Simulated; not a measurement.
# Ge4Ca2Be4, r2SCAN: a self-consistent calculation at fixed positions

Program: an electronic-structure code (development build), plane waves with its own PAW datasets. The cell matches entry 7222659 of the Crystallography Open Database, at 0.976 times its volume per atom.

## Input

Lengths are in Å, energies in eV and positions fractional. Keys for the starting density, mixing and convergence are left out.

```yaml
crystal:
  lattice:
    - [3.986986, 0.0, 0.0]
    - [0.0, 3.986986, 0.0]
    - [0.0, 0.0, 9.838533]
  atoms:
    - { symbol: Ge, position: [0.25, 0.25, 0.368] }
    - { symbol: Ge, position: [0.75, 0.75, 0.632] }
    - { symbol: Ca, position: [0.25, 0.25, 0.749] }
    - { symbol: Ca, position: [0.75, 0.75, 0.251] }
    - { symbol: Be, position: [0.25, 0.25, 0.108] }
    - { symbol: Be, position: [0.75, 0.75, 0.892] }
    - { symbol: Ge, position: [0.75, 0.25, 0.0] }
    - { symbol: Ge, position: [0.25, 0.75, 0.0] }
    - { symbol: Be, position: [0.75, 0.25, 0.5] }
    - { symbol: Be, position: [0.25, 0.75, 0.5] }
kpoints:
  mp_grid: { grid: [5, 5, 2], shift: [0.5, 0.5, 0.0] }
magnetization:
  spin_polarized: false
scf:
  occupations: { method: cold, width: 0.0934 }
  lower_state_search: "off"
hamiltonian:
  pseudopotentials: { kind: paw }
  xc: r2scan
basis:
  ecutwfc: 500
```

## Result

- Free energy: -21230.7059 eV per cell, -2123.0706 eV per atom (its zero depends on the PAW datasets)
- Energy extrapolated to zero smearing: -21230.7075 eV per cell
- Valence electrons: 84
- k-points at the start of the run: 12
- Spin: not polarised

Electrons near each atom are the smooth valence density's integral over a sphere (radii in Å: Ge 1.40, Ca 1.40, Be 1.31). The spheres may overlap, only waves up to 11 Å⁻¹ are summed, and the values aren't ionic charges.

| Atom | Electrons |
|---|---|
| Ge 1 | 13.16 |
| Ge 2 | 13.16 |
| Ca 3 | 8.50 |
| Ca 4 | 8.50 |
| Be 5 | 2.19 |
| Be 6 | 2.19 |
| Ge 7 | 13.27 |
| Ge 8 | 13.27 |
| Be 9 | 1.87 |
| Be 10 | 1.87 |

Long-wave Fourier components of the smooth valence density, as its integral over the cell times exp(-iG·r), in electrons:

| h k l | d, Å | Re | Im |
|---|---|---|---|
| 0 0 1 | 9.838 | 7.79 | 0.00 |
| 0 0 2 | 4.919 | 9.46 | 0.00 |
| 0 1 1 | 3.695 | -4.12 | 0.00 |
| 0 1 -1 | 3.695 | 4.12 | 0.00 |
| 1 0 1 | 3.695 | -4.12 | 0.00 |
| 1 0 -1 | 3.695 | 4.12 | 0.00 |
| 0 0 3 | 3.280 | 34.8 | 0.00 |
| 0 1 2 | 3.097 | 18.3 | 0.00 |
| 0 1 -2 | 3.097 | -18.3 | 0.00 |
| 1 0 2 | 3.097 | 18.3 | 0.00 |
| 1 0 -2 | 3.097 | -18.3 | 0.00 |
| 1 1 0 | 2.819 | -10.5 | 0.00 |
| 1 -1 0 | 2.819 | 10.5 | 0.00 |
| 1 1 1 | 2.710 | 29.2 | 0.00 |

This state isn't known to be the ground state.
